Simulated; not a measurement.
# Se2ErRb, a composed functional: a self-consistent calculation at fixed positions

Program: an electronic-structure code (development build), plane waves with its own PAW datasets. The cell matches entry 4318777 of the Crystallography Open Database, at 1.011 times its volume per atom.

## Input

Lengths are in Å, energies in eV and positions fractional. Keys for the starting density, mixing and convergence are left out.

```yaml
crystal:
  lattice:
    - [4.169771, 0.0, 0.0]
    - [-2.084886, 3.611132, 0.0]
    - [0.0, -2.407418, 7.888317]
  atoms:
    - { symbol: Se, position: [0.2322, 0.4644, 0.6966] }
    - { symbol: Se, position: [0.7678, 0.5356, 0.3034] }
    - { symbol: Er, position: [0.5, 0.0, 0.5] }
    - { symbol: Rb, position: [0.0, 0.0, 0.0] }
kpoints:
  mp_grid: { grid: [5, 5, 3], shift: [0.0, 0.0, 0.0] }
magnetization:
  spin_polarized: false
scf:
  occupations: { method: fermi_dirac, width: 0.0341 }
  lower_state_search: standard
hamiltonian:
  pseudopotentials: { kind: paw }
  xc: { exchange: r2scan, correlation: pbesol }
basis:
  ecutwfc: 500
```

## Result

- Free energy: -26368.2556 eV per cell, -6592.0639 eV per atom (its zero depends on the PAW datasets)
- Energy extrapolated to zero smearing: -26368.2110 eV per cell
- Valence electrons: 63
- k-points at the start of the run: 24
- Spin: not polarised

Electrons near each atom are the smooth valence density's integral over a sphere (radii in Å: Se 1.40, Er 1.40, Rb 1.40). The spheres may overlap, only waves up to 11 Å⁻¹ are summed, and the values aren't ionic charges.

| Atom | Electrons |
|---|---|
| Se 1 | 15.17 |
| Se 2 | 15.17 |
| Er 3 | 19.84 |
| Rb 4 | 7.47 |

Long-wave Fourier components of the smooth valence density, as its integral over the cell times exp(-iG·r), in electrons:

| h k l | d, Å | Re | Im |
|---|---|---|---|
| 0 0 1 | 7.888 | -22.5 | 0.00 |
| 0 0 2 | 3.944 | 2.18 | 0.00 |
| 0 1 -1 | 3.570 | -8.12 | 0.00 |
| 1 0 0 | 3.570 | -8.13 | 0.00 |
| 1 -1 0 | 3.570 | -8.13 | 0.00 |
| 1 -1 1 | 3.454 | -2.71 | 0.00 |
| 0 1 0 | 3.454 | -2.68 | 0.00 |
| 1 0 -1 | 3.454 | -2.71 | 0.00 |
| 1 -1 -1 | 3.082 | 39.2 | 0.00 |
| 0 1 -2 | 3.082 | 39.2 | 0.00 |
| 1 0 1 | 3.082 | 39.2 | 0.00 |
| 1 -1 2 | 2.871 | 1.16 | 0.00 |
| 0 1 1 | 2.871 | 1.15 | 0.00 |
| 1 0 -2 | 2.871 | 1.16 | 0.00 |

This state isn't known to be the ground state.
